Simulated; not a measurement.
# K2La2Ti2O8, LDA: a self-consistent calculation at fixed positions

Program: an electronic-structure code (development build), plane waves with its own PAW datasets. The cell is strained, with displaced atoms. It was generated, and needn't be a real material.

## Input

Lengths are in Å, energies in eV and positions fractional. Keys for the starting density, mixing and convergence are left out.

```yaml
crystal:
  lattice:
    - [3.925003, 0.005856, 0.128001]
    - [0.005856, 3.856568, 0.039528]
    - [0.448804, 0.138595, 14.023907]
  atoms:
    - { symbol: K, position: [0.222805, 0.273854, 0.585039] }
    - { symbol: K, position: [0.782597, 0.744164, 0.411839] }
    - { symbol: La, position: [0.254641, 0.264983, 0.894329] }
    - { symbol: La, position: [0.749194, 0.759226, 0.107342] }
    - { symbol: Ti, position: [0.750813, 0.722514, 0.741717] }
    - { symbol: Ti, position: [0.259041, 0.287503, 0.264373] }
    - { symbol: O, position: [0.783739, 0.301464, 0.780303] }
    - { symbol: O, position: [0.275174, 0.79048, 0.778614] }
    - { symbol: O, position: [0.24589, 0.76215, 0.221902] }
    - { symbol: O, position: [0.717756, 0.244887, 0.224944] }
    - { symbol: O, position: [0.24136, 0.278021, 0.401323] }
    - { symbol: O, position: [0.740278, 0.746657, 0.609212] }
    - { symbol: O, position: [0.252657, 0.255706, 0.056916] }
    - { symbol: O, position: [0.794469, 0.752179, 0.931667] }
kpoints:
  mp_grid: { grid: [5, 5, 2], shift: [0.0, 0.5, 0.5] }
magnetization:
  spin_polarized: false
scf:
  occupations: { method: fermi_dirac }
  lower_state_search: "off"
hamiltonian:
  pseudopotentials: { kind: paw }
  xc: lda
basis:
  ecutwfc: 420
```

## Result

- Free energy: -24508.3667 eV per cell, -1750.5976 eV per atom (its zero depends on the PAW datasets)
- Energy extrapolated to zero smearing: -24508.3665 eV per cell
- Valence electrons: 112
- k-points at the start of the run: 25
- Spin: not polarised

Electrons near each atom are the smooth valence density's integral over a sphere (radii in Å: K 1.40, La 1.40, Ti 1.40, O 0.95). The spheres may overlap, only waves up to 11 Å⁻¹ are summed, and the values aren't ionic charges.

| Atom | Electrons |
|---|---|
| K 1 | 7.89 |
| K 2 | 7.89 |
| La 3 | 8.24 |
| La 4 | 8.16 |
| Ti 5 | 12.15 |
| Ti 6 | 11.66 |
| O 7 | 5.76 |
| O 8 | 5.68 |
| O 9 | 5.68 |
| O 10 | 5.68 |
| O 11 | 5.56 |
| O 12 | 5.59 |
| O 13 | 5.56 |
| O 14 | 5.54 |

Long-wave Fourier components of the smooth valence density, as its integral over the cell times exp(-iG·r), in electrons:

| h k l | d, Å | Re | Im |
|---|---|---|---|
| 0 0 1 | 14.000 | 5.51 | 0.54 |
| 0 0 2 | 7.000 | -20.0 | 1.68 |
| 0 0 3 | 4.667 | -3.62 | 0.27 |
| 1 0 0 | 3.919 | 2.29 | -0.40 |
| 0 1 0 | 3.856 | -5.73 | 0.42 |
| 1 0 1 | 3.839 | -14.6 | 1.87 |
| 0 1 1 | 3.737 | -11.7 | -0.35 |
| 1 0 -1 | 3.712 | 12.7 | -1.55 |
| 0 1 -1 | 3.699 | 15.1 | 1.02 |
| 1 0 2 | 3.518 | 7.53 | 0.45 |
| 0 0 4 | 3.500 | 6.00 | -0.66 |
| 0 1 2 | 3.406 | 6.52 | -2.87 |
| 0 1 -2 | 3.349 | -2.31 | -0.40 |
| 1 0 -2 | 3.329 | -1.40 | -3.46 |

This state isn't known to be the ground state.
